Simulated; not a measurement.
# Cr5Sr2O9, PBEsol: a self-consistent calculation at fixed positions

Program: an electronic-structure code (development build), plane waves with its own PAW datasets. The cell is a known structure type with other elements put in, at an estimated volume. It was generated, and needn't be a real material.

## Input

Lengths are in Å, energies in eV and positions fractional. Keys for the starting density, mixing and convergence are left out.

```yaml
crystal:
  lattice:
    - [4.06241529, 0.0, 0.0]
    - [0.0, 4.06241529, 0.0]
    - [0.0, 0.0, 11.81294057]
  atoms:
    - { symbol: Cr, position: [0.0, 0.5, 0.5] }
    - { symbol: Cr, position: [0.5, 0.0, 0.5] }
    - { symbol: Cr, position: [0.5, 0.5, 0.328] }
    - { symbol: Cr, position: [0.5, 0.5, 0.672] }
    - { symbol: Cr, position: [0.5, 0.5, 0.0] }
    - { symbol: Sr, position: [0.0, 0.0, 0.1694] }
    - { symbol: Sr, position: [0.0, 0.0, 0.8306] }
    - { symbol: O, position: [0.5, 0.0, 0.0] }
    - { symbol: O, position: [0.0, 0.5, 0.0] }
    - { symbol: O, position: [0.5, 0.5, 0.165] }
    - { symbol: O, position: [0.5, 0.5, 0.835] }
    - { symbol: O, position: [0.5, 0.0, 0.329] }
    - { symbol: O, position: [0.0, 0.5, 0.329] }
    - { symbol: O, position: [0.5, 0.0, 0.671] }
    - { symbol: O, position: [0.0, 0.5, 0.671] }
    - { symbol: O, position: [0.0, 0.0, 0.5] }
kpoints:
  mp_grid: { grid: [5, 5, 2], shift: [0.5, 0.5, 0.0] }
magnetization:
  spin_polarized: false
scf:
  occupations: { method: fermi_dirac }
  lower_state_search: "off"
hamiltonian:
  pseudopotentials: { kind: paw }
  xc: pbesol
basis:
  ecutwfc: 420
```

## Result

- Free energy: -28785.4497 eV per cell, -1799.0906 eV per atom (its zero depends on the PAW datasets)
- Energy extrapolated to zero smearing: -28785.1621 eV per cell
- Valence electrons: 144
- k-points at the start of the run: 12
- Spin: not polarised

Electrons near each atom are the smooth valence density's integral over a sphere (radii in Å: Cr 1.40, Sr 1.40, O 0.95). The spheres may overlap, only waves up to 11 Å⁻¹ are summed, and the values aren't ionic charges.

| Atom | Electrons |
|---|---|
| Cr 1 | 13.66 |
| Cr 2 | 13.66 |
| Cr 3 | 13.82 |
| Cr 4 | 13.82 |
| Cr 5 | 13.92 |
| Sr 6 | 7.99 |
| Sr 7 | 7.99 |
| O 8 | 5.58 |
| O 9 | 5.58 |
| O 10 | 5.63 |
| O 11 | 5.63 |
| O 12 | 5.62 |
| O 13 | 5.62 |
| O 14 | 5.62 |
| O 15 | 5.62 |
| O 16 | 5.64 |

Long-wave Fourier components of the smooth valence density, as its integral over the cell times exp(-iG·r), in electrons:

| h k l | d, Å | Re | Im |
|---|---|---|---|
| 0 0 1 | 11.813 | -16.5 | 0.00 |
| 0 0 2 | 5.907 | 14.2 | 0.00 |
| 0 1 0 | 4.062 | -25.5 | 0.00 |
| 1 0 0 | 4.062 | -25.5 | 0.00 |
| 0 0 3 | 3.938 | 13.5 | 0.00 |
| 0 1 1 | 3.842 | -4.81 | 0.00 |
| 0 1 -1 | 3.842 | -4.81 | 0.00 |
| 1 0 1 | 3.842 | -4.81 | 0.00 |
| 1 0 -1 | 3.842 | -4.81 | 0.00 |
| 0 1 2 | 3.347 | 4.75 | 0.00 |
| 0 1 -2 | 3.347 | 4.75 | 0.00 |
| 1 0 2 | 3.347 | 4.75 | 0.00 |
| 1 0 -2 | 3.347 | 4.75 | 0.00 |
| 0 0 4 | 2.953 | 18.0 | 0.00 |

This state isn't known to be the ground state.
